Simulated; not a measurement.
# Pr4Co2O8, r2SCAN: a self-consistent calculation at fixed positions

Program: an electronic-structure code (development build), plane waves with its own PAW datasets. The cell is a known structure type with other elements put in, at an estimated volume. It was generated, and needn't be a real material.

## Input

Lengths are in Å, energies in eV and positions fractional. Keys for the starting density, mixing and convergence are left out.

```yaml
crystal:
  lattice:
    - [-5.376703, 0.0, 0.0]
    - [0.0, -5.549619, 0.0]
    - [2.688351, 0.0, 6.078912]
  atoms:
    - { symbol: Pr, position: [0.3621, 0.015, 0.7242] }
    - { symbol: Pr, position: [0.8621, 0.485, 0.7242] }
    - { symbol: Pr, position: [0.6379, 0.985, 0.2758] }
    - { symbol: Pr, position: [0.1379, 0.515, 0.2758] }
    - { symbol: Co, position: [0.0, 0.0, 0.0] }
    - { symbol: Co, position: [0.5, 0.5, 0.0] }
    - { symbol: O, position: [0.7314, 0.75, 0.9628] }
    - { symbol: O, position: [0.7686, 0.25, 0.0372] }
    - { symbol: O, position: [0.2686, 0.25, 0.0372] }
    - { symbol: O, position: [0.2314, 0.75, 0.9628] }
    - { symbol: O, position: [0.179, 0.921, 0.358] }
    - { symbol: O, position: [0.679, 0.579, 0.358] }
    - { symbol: O, position: [0.821, 0.079, 0.642] }
    - { symbol: O, position: [0.321, 0.421, 0.642] }
kpoints:
  mp_grid: { grid: [4, 3, 3], shift: [0.5, 0.5, 0.5] }
magnetization:
  spin_polarized: false
scf:
  occupations: { method: methfessel_paxton, width: 0.2695 }
hamiltonian:
  pseudopotentials: { kind: paw }
  xc: r2scan
basis:
  ecutwfc: 500
```

## Result

- Free energy: -42618.4309 eV per cell, -3044.1736 eV per atom (its zero depends on the PAW datasets)
- Energy extrapolated to zero smearing: -42618.3520 eV per cell
- Valence electrons: 134
- k-points at the start of the run: 12
- Spin: not polarised

Electrons near each atom are the smooth valence density's integral over a sphere (radii in Å: Pr 1.40, Co 1.39, O 0.95). The spheres may overlap, only waves up to 11 Å⁻¹ are summed, and the values aren't ionic charges.

| Atom | Electrons |
|---|---|
| Pr 1 | 10.47 |
| Pr 2 | 10.47 |
| Pr 3 | 10.47 |
| Pr 4 | 10.47 |
| Co 5 | 17.30 |
| Co 6 | 17.30 |
| O 7 | 5.77 |
| O 8 | 5.77 |
| O 9 | 5.77 |
| O 10 | 5.77 |
| O 11 | 5.68 |
| O 12 | 5.68 |
| O 13 | 5.68 |
| O 14 | 5.68 |

Long-wave Fourier components of the smooth valence density, as its integral over the cell times exp(-iG·r), in electrons:

| h k l | d, Å | Re | Im |
|---|---|---|---|
| 0 0 1 | 6.079 | 32.4 | 0.00 |
| 0 1 1 | 4.098 | 5.91 | 0.00 |
| 0 1 -1 | 4.098 | -5.91 | 0.00 |
| 1 1 0 | 3.680 | 16.5 | 0.00 |
| 1 1 -1 | 3.680 | 16.5 | 0.00 |
| 1 -1 0 | 3.680 | 16.5 | 0.00 |
| 1 -1 -1 | 3.680 | 16.5 | 0.00 |
| 0 0 2 | 3.039 | 16.1 | 0.00 |
| 1 1 1 | 2.796 | 26.6 | 0.00 |
| 1 1 -2 | 2.796 | 26.6 | 0.00 |
| 1 -1 1 | 2.796 | 26.6 | 0.00 |
| 1 -1 -2 | 2.796 | 26.6 | 0.00 |
| 0 2 0 | 2.775 | 36.1 | 0.00 |
| 2 0 -1 | 2.688 | 42.8 | 0.00 |

This state isn't known to be the ground state.
